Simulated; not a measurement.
# Na8P5, PBE: a self-consistent calculation at fixed positions

Program: an electronic-structure code (development build), plane waves with its own PAW datasets. The cell is a slab in vacuum. It was generated, and needn't be a real material.

## Input

Lengths are in Å, energies in eV and positions fractional. Keys for the starting density, mixing and convergence are left out.

```yaml
crystal:
  lattice:
    - [3.409465, 0.0, 0.0]
    - [-0.184404, -9.921318, 0.0]
    - [0.0, 0.0, 23.12252544]
  atoms:
    - { symbol: Na, position: [0.473856, 0.398426, 0.46193115] }
    - { symbol: P, position: [0.464848, 0.159096, 0.6323931] }
    - { symbol: Na, position: [0.515879, 0.581607, 0.59020429] }
    - { symbol: Na, position: [0.055724, 0.546371, 0.38083912] }
    - { symbol: P, position: [0.514696, 0.732378, 0.44377191] }
    - { symbol: Na, position: [0.511988, 0.902758, 0.52800363] }
    - { symbol: P, position: [0.115775, 0.777469, 0.6139041] }
    - { symbol: Na, position: [0.987585, 0.16971, 0.52593649] }
    - { symbol: Na, position: [0.0503, 0.655291, 0.49734696] }
    - { symbol: Na, position: [0.997807, 0.241219, 0.36760691] }
    - { symbol: P, position: [0.034736, 0.408169, 0.55758242] }
    - { symbol: P, position: [0.631636, 0.144226, 0.4451942] }
    - { symbol: Na, position: [0.024353, 0.964638, 0.42519299] }
kpoints:
  mp_grid: { grid: [5, 2, 1], shift: [0.0, 0.0, 0.0] }
magnetization:
  spin_polarized: false
scf:
  occupations: { method: fermi_dirac }
  lower_state_search: "off"
hamiltonian:
  pseudopotentials: { kind: paw }
  xc: pbe
efield:
  axis: 3
  dipole_correction: true
basis:
  ecutwfc: 420
```

## Result

- Free energy: -15661.0156 eV per cell, -1204.6935 eV per atom (its zero depends on the PAW datasets)
- Energy extrapolated to zero smearing: -15660.8265 eV per cell
- Valence electrons: 97
- k-points at the start of the run: 6
- Spin: not polarised

Electrons near each atom are the smooth valence density's integral over a sphere (radii in Å: Na 1.40, P 1.39). The spheres may overlap, only waves up to 11 Å⁻¹ are summed, and the values aren't ionic charges.

| Atom | Electrons |
|---|---|
| Na 1 | 8.49 |
| P 2 | 3.74 |
| Na 3 | 8.62 |
| Na 4 | 8.32 |
| P 5 | 4.47 |
| Na 6 | 8.45 |
| P 7 | 4.03 |
| Na 8 | 8.72 |
| Na 9 | 8.94 |
| Na 10 | 8.45 |
| P 11 | 4.22 |
| P 12 | 4.55 |
| Na 13 | 8.59 |

Long-wave Fourier components of the smooth valence density, as its integral over the cell times exp(-iG·r), in electrons:

| h k l | d, Å | Re | Im |
|---|---|---|---|
| 0 0 1 | 23.122 | -84.1 | -5.85 |
| 0 0 2 | 11.561 | 52.6 | 8.73 |
| 0 1 0 | 9.921 | -5.63 | -1.42 |
| 0 1 1 | 9.117 | -1.48 | 0.97 |
| 0 1 -1 | 9.117 | 9.79 | -1.44 |
| 0 0 3 | 7.707 | -18.5 | -7.16 |
| 0 1 2 | 7.529 | 7.54 | 3.21 |
| 0 1 -2 | 7.529 | -8.36 | 3.96 |
| 0 1 3 | 6.087 | -9.55 | -7.65 |
| 0 1 -3 | 6.087 | 1.90 | -3.00 |
| 0 0 4 | 5.781 | -3.77 | 1.99 |
| 0 1 4 | 4.995 | 6.92 | 7.89 |
| 0 1 -4 | 4.995 | 5.87 | -0.98 |
| 0 2 0 | 4.961 | -0.17 | -10.5 |

This state isn't known to be the ground state.
